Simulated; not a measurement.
# Lu4Bi4Ta4, BLYP: a self-consistent calculation at fixed positions

Program: an electronic-structure code (development build), plane waves with its own PAW datasets. The cell is a known structure type with other elements put in, at an estimated volume. It was generated, and needn't be a real material.

## Input

Lengths are in Å, energies in eV and positions fractional. Keys for the starting density, mixing and convergence are left out.

```yaml
crystal:
  lattice:
    - [7.697137, 0.0, 0.0]
    - [0.0, 4.471563, 0.0]
    - [0.0, 0.0, 8.847193]
  atoms:
    - { symbol: Lu, position: [0.02488, 0.25, 0.67835] }
    - { symbol: Lu, position: [0.47512, 0.75, 0.17835] }
    - { symbol: Lu, position: [0.52488, 0.25, 0.82165] }
    - { symbol: Lu, position: [0.97512, 0.75, 0.32165] }
    - { symbol: Bi, position: [0.2742, 0.25, 0.3765] }
    - { symbol: Bi, position: [0.2258, 0.75, 0.8765] }
    - { symbol: Bi, position: [0.7742, 0.25, 0.1235] }
    - { symbol: Bi, position: [0.7258, 0.75, 0.6235] }
    - { symbol: Ta, position: [0.1378, 0.25, 0.0572] }
    - { symbol: Ta, position: [0.3622, 0.75, 0.5572] }
    - { symbol: Ta, position: [0.6378, 0.25, 0.4428] }
    - { symbol: Ta, position: [0.8622, 0.75, 0.9428] }
kpoints:
  mp_grid: { grid: [3, 4, 2], shift: [0.5, 0.5, 0.5] }
magnetization:
  spin_polarized: false
scf:
  occupations: { method: fermi_dirac, width: 0.0314 }
  lower_state_search: "off"
hamiltonian:
  pseudopotentials: { kind: paw }
  xc: blyp
basis:
  ecutwfc: 420
```

## Result

- Free energy: -148546.9028 eV per cell, -12378.9086 eV per atom (its zero depends on the PAW datasets)
- Energy extrapolated to zero smearing: -148546.8918 eV per cell
- Valence electrons: 212
- k-points at the start of the run: 4
- Spin: not polarised

Electrons near each atom are the smooth valence density's integral over a sphere (radii in Å: Lu 1.40, Bi 1.40, Ta 1.40). The spheres may overlap, only waves up to 11 Å⁻¹ are summed, and the values aren't ionic charges.

| Atom | Electrons |
|---|---|
| Lu 1 | 22.81 |
| Lu 2 | 22.81 |
| Lu 3 | 22.81 |
| Lu 4 | 22.81 |
| Bi 5 | 13.16 |
| Bi 6 | 13.16 |
| Bi 7 | 13.16 |
| Bi 8 | 13.16 |
| Ta 9 | 11.10 |
| Ta 10 | 11.10 |
| Ta 11 | 11.10 |
| Ta 12 | 11.10 |

Long-wave Fourier components of the smooth valence density, as its integral over the cell times exp(-iG·r), in electrons:

| h k l | d, Å | Re | Im |
|---|---|---|---|
| 1 0 1 | 5.807 | -6.87 | 0.00 |
| 1 0 -1 | 5.807 | -6.87 | 0.00 |
| 0 0 2 | 4.424 | -21.9 | 0.00 |
| 0 1 1 | 3.991 | 30.2 | 0.00 |
| 0 1 -1 | 3.991 | -30.2 | 0.00 |
| 2 0 0 | 3.849 | 30.8 | 0.00 |
| 1 0 2 | 3.835 | 12.8 | 0.00 |
| 1 0 -2 | 3.835 | -12.8 | 0.00 |
| 1 1 1 | 3.543 | 8.94 | 0.00 |
| 1 1 -1 | 3.543 | 8.94 | 0.00 |
| 1 -1 1 | 3.543 | -8.94 | 0.00 |
| 1 -1 -1 | 3.543 | -8.94 | 0.00 |
| 2 0 1 | 3.529 | 17.7 | 0.00 |
| 2 0 -1 | 3.529 | -17.7 | 0.00 |

This state isn't known to be the ground state.
